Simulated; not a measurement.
# H3Ca2NiRuO2, r2SCAN: a self-consistent calculation at fixed positions

Program: an electronic-structure code (development build), plane waves with its own PAW datasets. The cell is a stack of two films. It was generated, and needn't be a real material.

## Input

Lengths are in Å, energies in eV and positions fractional. Keys for the starting density, mixing and convergence are left out.

```yaml
crystal:
  lattice:
    - [3.832056, 0.024823, 0.052779]
    - [0.024823, 3.795781, 0.077169]
    - [0.106829, 0.156196, 7.758737]
  atoms:
    - { symbol: H, position: [0.737172, 0.943693, 0.322704] }
    - { symbol: H, position: [0.280668, 0.870294, 0.084461] }
    - { symbol: H, position: [0.75898, 0.402458, 0.123426] }
    - { symbol: Ca, position: [0.282169, 0.390537, 0.295461] }
    - { symbol: Ni, position: [0.755596, 0.842796, 0.088351] }
    - { symbol: Ca, position: [0.201962, 0.354598, 0.831237] }
    - { symbol: Ru, position: [0.67429, 0.845888, 0.601759] }
    - { symbol: O, position: [0.233041, 0.814548, 0.591803] }
    - { symbol: O, position: [0.702995, 0.338588, 0.581833] }
kpoints:
  mp_grid: { grid: [5, 5, 3], shift: [0.0, 0.0, 0.5] }
magnetization:
  spin_polarized: false
scf:
  occupations: { method: fermi_dirac, width: 0.0457 }
  lower_state_search: "off"
hamiltonian:
  pseudopotentials: { kind: paw }
  xc: r2scan
basis:
  ecutwfc: 500
```

## Result

- Free energy: -16565.5428 eV per cell, -1840.6159 eV per atom (its zero depends on the PAW datasets)
- Energy extrapolated to zero smearing: -16565.5166 eV per cell
- Valence electrons: 69
- k-points at the start of the run: 38
- Spin: not polarised

Electrons near each atom are the smooth valence density's integral over a sphere (radii in Å: H 0.66, Ca 1.40, Ni 1.38, Ru 1.40, O 0.95). The spheres may overlap, only waves up to 11 Å⁻¹ are summed, and the values aren't ionic charges.

| Atom | Electrons |
|---|---|
| H 1 | 0.62 |
| H 2 | 0.63 |
| H 3 | 0.66 |
| Ca 4 | 8.38 |
| Ni 5 | 17.58 |
| Ca 6 | 8.37 |
| Ru 7 | 16.17 |
| O 8 | 5.87 |
| O 9 | 5.78 |

Long-wave Fourier components of the smooth valence density, as its integral over the cell times exp(-iG·r), in electrons:

| h k l | d, Å | Re | Im |
|---|---|---|---|
| 0 0 1 | 7.752 | -4.05 | 2.91 |
| 0 0 2 | 3.876 | 5.31 | -25.0 |
| 1 0 0 | 3.831 | -5.25 | 13.2 |
| 0 1 0 | 3.793 | 5.56 | 13.4 |
| 1 0 1 | 3.472 | 8.82 | 2.33 |
| 0 1 1 | 3.463 | 3.14 | 1.93 |
| 1 0 -1 | 3.398 | 3.79 | 3.80 |
| 0 1 -1 | 3.354 | 0.33 | 1.96 |
| 0 1 2 | 2.767 | 31.3 | -3.39 |
| 1 0 2 | 2.762 | 24.0 | 19.4 |
| 1 1 0 | 2.712 | -18.1 | 12.1 |
| 1 0 -2 | 2.688 | -26.0 | 9.50 |
| 1 -1 0 | 2.679 | 14.8 | 16.3 |
| 0 1 -2 | 2.658 | -12.9 | 25.8 |

This state isn't known to be the ground state.
